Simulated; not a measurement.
# Ni4Lu2, r2SCAN +U with spin-orbit coupling: a self-consistent calculation at fixed positions

Program: an electronic-structure code (development build), plane waves with its own PAW datasets. The cell is a known structure type with other elements put in, at an estimated volume. It was generated, and needn't be a real material.

## Input

Lengths are in Å, energies in eV and positions fractional. Keys for the starting density, mixing and convergence are left out.

```yaml
crystal:
  lattice:
    - [0.0, 3.457827, 3.457827]
    - [3.457827, 0.0, 3.457827]
    - [3.457827, 3.457827, 0.0]
  atoms:
    - { symbol: Ni, position: [0.625, 0.625, 0.625] }
    - { symbol: Ni, position: [0.125, 0.625, 0.625] }
    - { symbol: Ni, position: [0.625, 0.625, 0.125] }
    - { symbol: Ni, position: [0.625, 0.125, 0.625] }
    - { symbol: Lu, position: [0.0, 0.0, 0.0] }
    - { symbol: Lu, position: [0.25, 0.25, 0.25] }
kpoints:
  mp_grid: { grid: [5, 5, 5], shift: [0.0, 0.0, 0.0] }
magnetization:
  noncollinear: true
  spin_orbit: true
scf:
  occupations: { method: fermi_dirac }
hamiltonian:
  pseudopotentials: { kind: paw_fr }
  xc: r2scan
  hubbard:
    projectors: all-electron-ortho-atomic
    sites: [{ species: Ni, l: d, u_eff: 5.94 }]
basis:
  ecutwfc: 500
```

## Result

- Free energy: -52804.5986 eV per cell, -8800.7664 eV per atom (its zero depends on the PAW datasets)
- Energy extrapolated to zero smearing: -52804.5607 eV per cell
- Valence electrons: 122
- k-points at the start of the run: 10
- Spin: spinor wavefunctions, with every site's spin moment under 0.01 μB

Electrons near each atom are the smooth valence density's integral over a sphere (radii in Å: Ni 1.38, Lu 1.40). The spheres may overlap, only waves up to 11 Å⁻¹ are summed, and the values aren't ionic charges.

| Atom | Electrons |
|---|---|
| Ni 1 | 18.12 |
| Ni 2 | 18.12 |
| Ni 3 | 18.12 |
| Ni 4 | 18.12 |
| Lu 5 | 23.00 |
| Lu 6 | 23.00 |

Eigenvalues of the Hubbard occupation matrices (spin and orbital together):

- Ni 1 3d: 0.87 0.87 0.88 0.88 0.92 0.92 0.93 0.93 0.93 0.93
- Ni 2 3d: 0.87 0.87 0.88 0.88 0.92 0.92 0.93 0.93 0.93 0.93
- Ni 3 3d: 0.87 0.87 0.88 0.88 0.92 0.92 0.93 0.93 0.93 0.93
- Ni 4 3d: 0.87 0.87 0.88 0.88 0.92 0.92 0.93 0.93 0.93 0.93

Long-wave Fourier components of the smooth valence density, as its integral over the cell times exp(-iG·r), in electrons:

| h k l | d, Å | Re | Im |
|---|---|---|---|
| 0 0 1 | 3.993 | -1.99 | 1.99 |
| 0 1 0 | 3.993 | -1.99 | 1.99 |
| 1 0 0 | 3.993 | -1.99 | 1.99 |
| 1 1 1 | 3.993 | -1.99 | -1.99 |
| 1 2 1 | 2.445 | 29.9 | 0.00 |
| 2 1 1 | 2.445 | 29.9 | 0.00 |
| 0 1 -1 | 2.445 | 29.9 | 0.00 |
| 1 0 -1 | 2.445 | 29.9 | 0.00 |
| 1 1 2 | 2.445 | 29.9 | 0.00 |
| 1 -1 0 | 2.445 | 29.9 | 0.00 |
| 0 1 2 | 2.085 | 28.6 | 28.6 |
| 0 2 1 | 2.085 | 28.6 | 28.6 |
| 1 0 2 | 2.085 | 28.6 | 28.6 |
| 1 1 -1 | 2.085 | 28.6 | -28.6 |

This state isn't known to be the ground state.
